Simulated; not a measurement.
# O6Au4, r2SCAN: a self-consistent calculation at fixed positions

Program: an electronic-structure code (development build), plane waves with its own PAW datasets. The cell is strained, with displaced atoms. It was generated, and needn't be a real material.

## Input

Lengths are in Å, energies in eV and positions fractional. Keys for the starting density, mixing and convergence are left out.

```yaml
crystal:
  lattice:
    - [0.080411, -0.03124, 3.956547]
    - [0.067862, -5.375325, 2.021088]
    - [6.527313, -0.018101, -1.843903]
  atoms:
    - { symbol: O, position: [0.80859, 0.001728, 0.003363] }
    - { symbol: O, position: [0.554867, 0.504356, 0.499416] }
    - { symbol: O, position: [0.939465, 0.531775, 0.164891] }
    - { symbol: O, position: [0.302232, 0.472373, 0.833658] }
    - { symbol: O, position: [0.528725, 0.03594, 0.334846] }
    - { symbol: O, position: [0.216733, 0.972638, 0.661002] }
    - { symbol: Au, position: [0.582318, 0.73521, 0.903034] }
    - { symbol: Au, position: [0.414659, 0.265416, 0.090078] }
    - { symbol: Au, position: [0.433408, 0.230591, 0.592493] }
    - { symbol: Au, position: [0.080069, 0.762096, 0.403326] }
kpoints:
  mp_grid: { grid: [5, 4, 3], shift: [0.5, 0.0, 0.0] }
magnetization:
  spin_polarized: false
scf:
  occupations: { method: fermi_dirac, width: 0.0563 }
  lower_state_search: "off"
hamiltonian:
  pseudopotentials: { kind: paw }
  xc: r2scan
basis:
  ecutwfc: 500
```

## Result

- Free energy: -56050.9111 eV per cell, -5605.0911 eV per atom (its zero depends on the PAW datasets)
- Energy extrapolated to zero smearing: -56050.9111 eV per cell
- Valence electrons: 112
- k-points at the start of the run: 31
- Spin: not polarised

Electrons near each atom are the smooth valence density's integral over a sphere (radii in Å: O 0.95, Au 1.40). The spheres may overlap, only waves up to 11 Å⁻¹ are summed, and the values aren't ionic charges.

| Atom | Electrons |
|---|---|
| O 1 | 5.62 |
| O 2 | 5.64 |
| O 3 | 5.59 |
| O 4 | 5.60 |
| O 5 | 5.62 |
| O 6 | 5.59 |
| Au 7 | 17.87 |
| Au 8 | 18.08 |
| Au 9 | 17.98 |
| Au 10 | 17.98 |

Long-wave Fourier components of the smooth valence density, as the integral over the cell of the density times exp(-iG·r), in electrons:

| h k l | d, Å | Re | Im |
|---|---|---|---|
| 0 0 1 | 6.563 | -0.03 | 0.05 |
| 0 1 0 | 5.359 | 0.10 | 0.03 |
| 0 1 1 | 4.171 | -4.49 | 0.00 |
| 0 1 -1 | 4.131 | -4.58 | -0.34 |
| 1 1 0 | 3.626 | -11.0 | 26.4 |
| 1 0 0 | 3.585 | -26.8 | -12.3 |
| 1 1 -1 | 3.548 | -26.6 | -10.6 |
| 1 0 -1 | 3.521 | -10.8 | 26.5 |
| 0 0 2 | 3.282 | 19.3 | 0.36 |
| 1 1 1 | 2.898 | 0.81 | -5.07 |
| 1 0 1 | 2.870 | -4.79 | -0.73 |
| 0 1 2 | 2.811 | -37.1 | -1.96 |
| 0 1 -2 | 2.786 | 37.3 | -0.45 |
| 1 1 -2 | 2.781 | -4.73 | -0.80 |

This state isn't known to be the ground state.
